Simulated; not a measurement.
# Co3B2Ce, a composed functional: a self-consistent calculation at fixed positions

Program: an electronic-structure code (development build), plane waves with its own PAW datasets. The cell is strained, with displaced atoms. It was generated, and needn't be a real material.

## Input

Lengths are in Å, energies in eV and positions fractional. Keys for the starting density, mixing and convergence are left out.

```yaml
crystal:
  lattice:
    - [4.9902346, 0.00437506, 0.00103733]
    - [-2.49132839, 4.31448082, 0.00374876]
    - [0.00062268, 0.00295792, 2.99493942]
  atoms:
    - { symbol: Co, position: [0.50921108, 0.99741344, 0.49966483] }
    - { symbol: Co, position: [0.50302474, 0.49679827, 0.50098368] }
    - { symbol: Co, position: [0.00485432, 0.49707973, 0.50270961] }
    - { symbol: B, position: [0.33523788, 0.67024056, 0.01614495] }
    - { symbol: B, position: [0.66053674, 0.33617216, 0.001851] }
    - { symbol: Ce, position: [0.00108584, 0.01059693, 0.01520225] }
kpoints:
  mp_grid: { grid: [3, 3, 4], shift: [0, 0, 0] }
magnetization:
  spin_polarized: false
scf:
  occupations: { method: fermi_dirac }
hamiltonian:
  pseudopotentials: { kind: paw }
  xc: { preset: r2scan0, exx: 0.135 }
basis:
  ecutwfc: 500
```

## Result

The hybrid ran on the mesh above. Its free energy and density were then corrected to a 4×4×6 mesh, by adding the change that an r2SCAN run showed between the two meshes.

- Free energy: -22292.9646 eV per cell, -3715.4941 eV per atom (its zero depends on the PAW datasets)
- Valence electrons: 69
- k-points at the start of the run: 19
- Spin: not polarised

Electrons near each atom are the smooth valence density's integral over a sphere (radii in Å: Co 1.39, B 1.15, Ce 1.40). The spheres may overlap, only waves up to 11 Å⁻¹ are summed, and the values aren't ionic charges.

| Atom | Electrons |
|---|---|
| Co 1 | 17.57 |
| Co 2 | 17.60 |
| Co 3 | 17.53 |
| B 4 | 3.08 |
| B 5 | 3.07 |
| Ce 6 | 9.45 |

Long-wave Fourier components of the smooth valence density, as its integral over the cell times exp(-iG·r), in electrons:

| h k l | d, Å | Re | Im |
|---|---|---|---|
| 1 0 0 | 4.324 | -9.46 | 0.60 |
| 1 -1 0 | 4.317 | -9.27 | 1.61 |
| 0 1 0 | 4.317 | -9.39 | -0.78 |
| 0 0 1 | 2.995 | -30.7 | -0.34 |
| 2 -1 0 | 2.495 | -6.64 | 0.35 |
| 1 1 0 | 2.495 | -6.58 | 0.40 |
| 1 -2 0 | 2.491 | -6.57 | 1.45 |
| 1 0 1 | 2.463 | 13.1 | -0.62 |
| 0 1 1 | 2.463 | 13.3 | -0.43 |
| 1 -1 -1 | 2.462 | 13.1 | -0.49 |
| 1 0 -1 | 2.460 | 13.2 | -0.48 |
| 1 -1 1 | 2.460 | 13.3 | -1.12 |
| 0 1 -1 | 2.458 | 13.1 | 0.58 |
| 2 0 0 | 2.162 | 31.8 | -2.24 |

This state isn't known to be the ground state.
